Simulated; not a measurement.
# PtPdF6, PBE with spin-orbit coupling: a self-consistent calculation at fixed positions

Program: an electronic-structure code (development build), plane waves with its own PAW datasets. The cell is a known structure type with other elements put in, at an estimated volume. It was generated, and needn't be a real material.

## Input

Lengths are in Å, energies in eV and positions fractional. Keys for the starting density, mixing and convergence are left out.

```yaml
crystal:
  lattice:
    - [5.10789, 0.0, 0.0]
    - [-2.553945, 4.423566, 0.0]
    - [0.0, -2.949041, 4.702661]
  atoms:
    - { symbol: Pt, position: [0.0, 0.0, 0.0] }
    - { symbol: Pd, position: [0.5, 0.0, 0.5], spin: 1, spin_axis: [0.0, -0.53128, 0.8472] }
    - { symbol: F, position: [0.236, 0.876, 0.751] }
    - { symbol: F, position: [0.875, 0.111, 0.751] }
    - { symbol: F, position: [0.64, 0.515, 0.751] }
    - { symbol: F, position: [0.764, 0.124, 0.249] }
    - { symbol: F, position: [0.125, 0.889, 0.249] }
    - { symbol: F, position: [0.36, 0.485, 0.249] }
kpoints:
  mp_grid: { grid: [4, 5, 4], shift: [0.0, 0.0, 0.5] }
magnetization:
  noncollinear: true
  spin_orbit: true
scf:
  occupations: { method: fermi_dirac }
hamiltonian:
  pseudopotentials: { kind: paw_fr }
  xc: pbe
basis:
  ecutwfc: 420
```

## Result

- Free energy: -24375.7538 eV per cell, -3046.9692 eV per atom (its zero depends on the PAW datasets)
- Energy extrapolated to zero smearing: -24375.7388 eV per cell
- Valence electrons: 78
- k-points at the start of the run: 40
- Spin: spinor wavefunctions
- Total spin moment of the cell: about (0.2, -1.9, -0.1) μB

Electrons near each atom are the smooth valence density's integral over a sphere (radii in Å: Pt 1.40, Pd 1.40, F 0.96). The spheres may overlap, only waves up to 11 Å⁻¹ are summed, and the values aren't ionic charges. The spin moments are the program's own, under a smooth weight round each atom that overlaps its neighbours', so an atom can show some of a neighbour's spin and they needn't add up to the total.

| Atom | Electrons | Spin moment (x, y, z), μB |
|---|---|---|
| Pt 1 | 17.67 | -0.04, -0.19, -0.01 |
| Pd 2 | 17.43 | 0.18, -1.13, -0.05 |
| F 3 | 6.75 | 0.01, -0.14, 0.00 |
| F 4 | 6.75 | 0.01, -0.14, -0.01 |
| F 5 | 6.75 | 0.01, -0.13, -0.01 |
| F 6 | 6.75 | 0.01, -0.14, 0.00 |
| F 7 | 6.75 | 0.01, -0.14, -0.01 |
| F 8 | 6.75 | 0.01, -0.13, -0.01 |

Long-wave Fourier components of the smooth valence density, as its integral over the cell times exp(-iG·r), in electrons:

| h k l | d, Å | Re | Im |
|---|---|---|---|
| 0 0 1 | 4.703 | -0.32 | 0.00 |
| 0 1 -1 | 4.221 | 1.31 | 0.00 |
| 1 0 0 | 4.221 | 1.31 | 0.00 |
| 1 -1 0 | 4.221 | 1.31 | 0.00 |
| 0 1 0 | 3.748 | 31.3 | 0.00 |
| 1 0 -1 | 3.748 | 31.3 | 0.00 |
| 1 -1 1 | 3.748 | 31.3 | 0.00 |
| 1 0 1 | 2.758 | 15.5 | 0.00 |
| 1 -1 -1 | 2.758 | 15.5 | 0.00 |
| 0 1 -2 | 2.758 | 15.5 | 0.00 |
| 1 1 -1 | 2.554 | 5.56 | 0.00 |
| 1 -2 1 | 2.554 | 5.56 | 0.00 |
| 2 -1 0 | 2.554 | 5.56 | 0.00 |
| 0 1 1 | 2.379 | -2.42 | 0.00 |

This state isn't known to be the ground state.
